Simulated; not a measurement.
# Rb2O4H6, PBE: a self-consistent calculation at fixed positions

Program: an electronic-structure code (development build), plane waves with its own PAW datasets. The cell is a known structure type with other elements put in, at an estimated volume, with no exact symmetry. It was generated, and needn't be a real material.

## Input

Lengths are in Å, energies in eV and positions fractional. Keys for the starting density, mixing and convergence are left out.

```yaml
crystal:
  lattice:
    - [0.03784405, 4.33057212, -0.04474052]
    - [4.19361243, 0.03784405, -0.04672149]
    - [2.19819487, 2.2631784, -7.48919453]
  atoms:
    - { symbol: Rb, position: [0.897443, 0.139657, 0.740155] }
    - { symbol: Rb, position: [0.142367, 0.848492, 0.239583] }
    - { symbol: O, position: [0.720989, 0.427799, 0.088114] }
    - { symbol: O, position: [0.434602, 0.70737, 0.598182] }
    - { symbol: O, position: [0.282977, 0.529448, 0.905322] }
    - { symbol: O, position: [0.523158, 0.295817, 0.409019] }
    - { symbol: H, position: [0.613452, 0.377246, 0.233113] }
    - { symbol: H, position: [0.414658, 0.647399, 0.743086] }
    - { symbol: H, position: [0.464302, 0.506324, 0.99468] }
    - { symbol: H, position: [0.455466, 0.972863, 0.497651] }
    - { symbol: H, position: [0.006595, 0.521103, 0.003172] }
    - { symbol: H, position: [0.488661, 0.506946, 0.499976] }
kpoints:
  mp_grid: { grid: [4, 5, 3], shift: [0.5, 0.0, 0.5] }
magnetization:
  spin_polarized: true
scf:
  occupations: { method: fermi_dirac, width: 0.0111 }
hamiltonian:
  pseudopotentials: { kind: paw }
  xc: pbe
total_charge: -1
basis:
  ecutwfc: 420
```

## Result

- Free energy: -8894.5495 eV per cell, -741.2125 eV per atom (its zero depends on the PAW datasets)
- Energy extrapolated to zero smearing: -8894.5492 eV per cell
- Valence electrons: 49
- k-points at the start of the run: 30
- Spin: collinear, with every site's spin moment under 0.01 μB

Electrons near each atom are the smooth valence density's integral over a sphere (radii in Å: Rb 1.40, O 0.95, H 0.66). The spheres may overlap, only waves up to 11 Å⁻¹ are summed, and the values aren't ionic charges.

| Atom | Electrons |
|---|---|
| Rb 1 | 7.51 |
| Rb 2 | 7.51 |
| O 3 | 5.84 |
| O 4 | 5.91 |
| O 5 | 5.85 |
| O 6 | 5.77 |
| H 7 | 0.92 |
| H 8 | 0.94 |
| H 9 | 0.69 |
| H 10 | 0.79 |
| H 11 | 0.79 |
| H 12 | 0.70 |

Long-wave Fourier components of the smooth valence density, as its integral over the cell times exp(-iG·r), in electrons:

| h k l | d, Å | Re | Im |
|---|---|---|---|
| 0 0 1 | 7.441 | 0.19 | 0.39 |
| 1 0 1 | 4.180 | 7.96 | 1.70 |
| 1 0 0 | 4.134 | -6.27 | -2.59 |
| 0 1 1 | 4.059 | -6.66 | -0.53 |
| 0 1 0 | 4.012 | -8.01 | -0.79 |
| 0 0 2 | 3.720 | -0.99 | -1.47 |
| 1 0 2 | 3.296 | -4.80 | -0.68 |
| 0 1 2 | 3.237 | -4.55 | -2.19 |
| 1 0 -1 | 3.229 | 5.93 | 0.13 |
| 0 1 -1 | 3.168 | -5.81 | -0.52 |
| 1 1 1 | 3.038 | 1.25 | 0.23 |
| 1 -1 0 | 2.986 | -1.92 | 0.37 |
| 1 1 2 | 2.843 | -18.8 | -1.50 |
| 1 1 0 | 2.783 | 17.1 | 0.26 |

This state isn't known to be the ground state.
